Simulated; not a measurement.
# Os2CeSi2, PBE +U with spin-orbit coupling: a self-consistent calculation at fixed positions

Program: an electronic-structure code (development build), plane waves with its own PAW datasets. The cell is a known structure type with other elements put in, at an estimated volume. It was generated, and needn't be a real material.

## Input

Lengths are in Å, energies in eV and positions fractional. Keys for the starting density, mixing and convergence are left out.

```yaml
crystal:
  lattice:
    - [0.0, 4.284095, 0.0]
    - [4.284095, 0.0, 0.0]
    - [2.142048, 2.142048, -4.977711]
  atoms:
    - { symbol: Os, position: [0.75, 0.25, 0.5], spin: 2, spin_axis: [0.0, 1.0, 0.0] }
    - { symbol: Os, position: [0.25, 0.75, 0.5], spin: 2, spin_axis: [0.0, 1.0, 0.0] }
    - { symbol: Ce, position: [0.0, 0.0, 0.0], spin: 1, spin_axis: [0.0, 1.0, 0.0] }
    - { symbol: Si, position: [0.375, 0.375, 0.25] }
    - { symbol: Si, position: [0.625, 0.625, 0.75] }
kpoints:
  mp_grid: { grid: [5, 5, 4], shift: [0.5, 0.5, 0.0] }
magnetization:
  noncollinear: true
  spin_orbit: true
scf:
  occupations: { method: fermi_dirac }
hamiltonian:
  pseudopotentials: { kind: paw_fr }
  xc: pbe
  hubbard:
    projectors: all-electron-ortho-atomic
    sites: [{ species: Ce, l: f, u_eff: 7.4 }]
basis:
  ecutwfc: 420
```

## Result

- Free energy: -30683.1588 eV per cell, -6136.6318 eV per atom (its zero depends on the PAW datasets)
- Energy extrapolated to zero smearing: -30683.1170 eV per cell
- Valence electrons: 52
- k-points at the start of the run: 51
- Spin: spinor wavefunctions
- Total spin moment of the cell: about (0.0, -0.4, 0.2) μB

Electrons near each atom are the smooth valence density's integral over a sphere (radii in Å: Os 1.40, Ce 1.40, Si 1.40). The spheres may overlap, only waves up to 11 Å⁻¹ are summed, and the values aren't ionic charges. The spin moments are the program's own, under a smooth weight round each atom that overlaps its neighbours', so an atom can show some of a neighbour's spin and they needn't add up to the total.

| Atom | Electrons | Spin moment (x, y, z), μB |
|---|---|---|
| Os 1 | 14.92 | 0.00, 0.00, 0.00 |
| Os 2 | 14.92 | 0.00, 0.00, 0.00 |
| Ce 3 | 9.30 | 0.01, -0.37, 0.22 |
| Si 4 | 3.83 | 0.00, 0.00, 0.00 |
| Si 5 | 3.83 | 0.00, 0.00, 0.00 |

Eigenvalues of the Hubbard occupation matrices (spin and orbital together):

- Ce 3 4f: 0.00 0.00 0.00 0.00 0.01 0.01 0.01 0.01 0.01 0.01 0.01 0.01 0.01 0.99

Long-wave Fourier components of the smooth valence density, as its integral over the cell times exp(-iG·r), in electrons:

| h k l | d, Å | Re | Im |
|---|---|---|---|
| 0 0 1 | 4.978 | -17.7 | 0.00 |
| 0 1 0 | 3.935 | 3.92 | 0.00 |
| 0 1 1 | 3.935 | 3.92 | 0.00 |
| 1 0 0 | 3.935 | 3.92 | 0.00 |
| 1 0 1 | 3.935 | 3.92 | 0.00 |
| 1 1 1 | 3.029 | -11.5 | 0.00 |
| 1 -1 0 | 3.029 | -11.5 | 0.00 |
| 0 1 2 | 2.623 | 4.50 | 0.00 |
| 0 1 -1 | 2.623 | 4.50 | 0.00 |
| 1 0 2 | 2.623 | 4.50 | 0.00 |
| 1 0 -1 | 2.623 | 4.49 | 0.00 |
| 1 1 0 | 2.588 | 18.6 | 0.00 |
| 1 1 2 | 2.588 | 18.6 | 0.00 |
| 1 -1 1 | 2.588 | 18.6 | 0.00 |

This state isn't known to be the ground state. An open f shell has many self-consistent states, and a run often ends in a higher one.
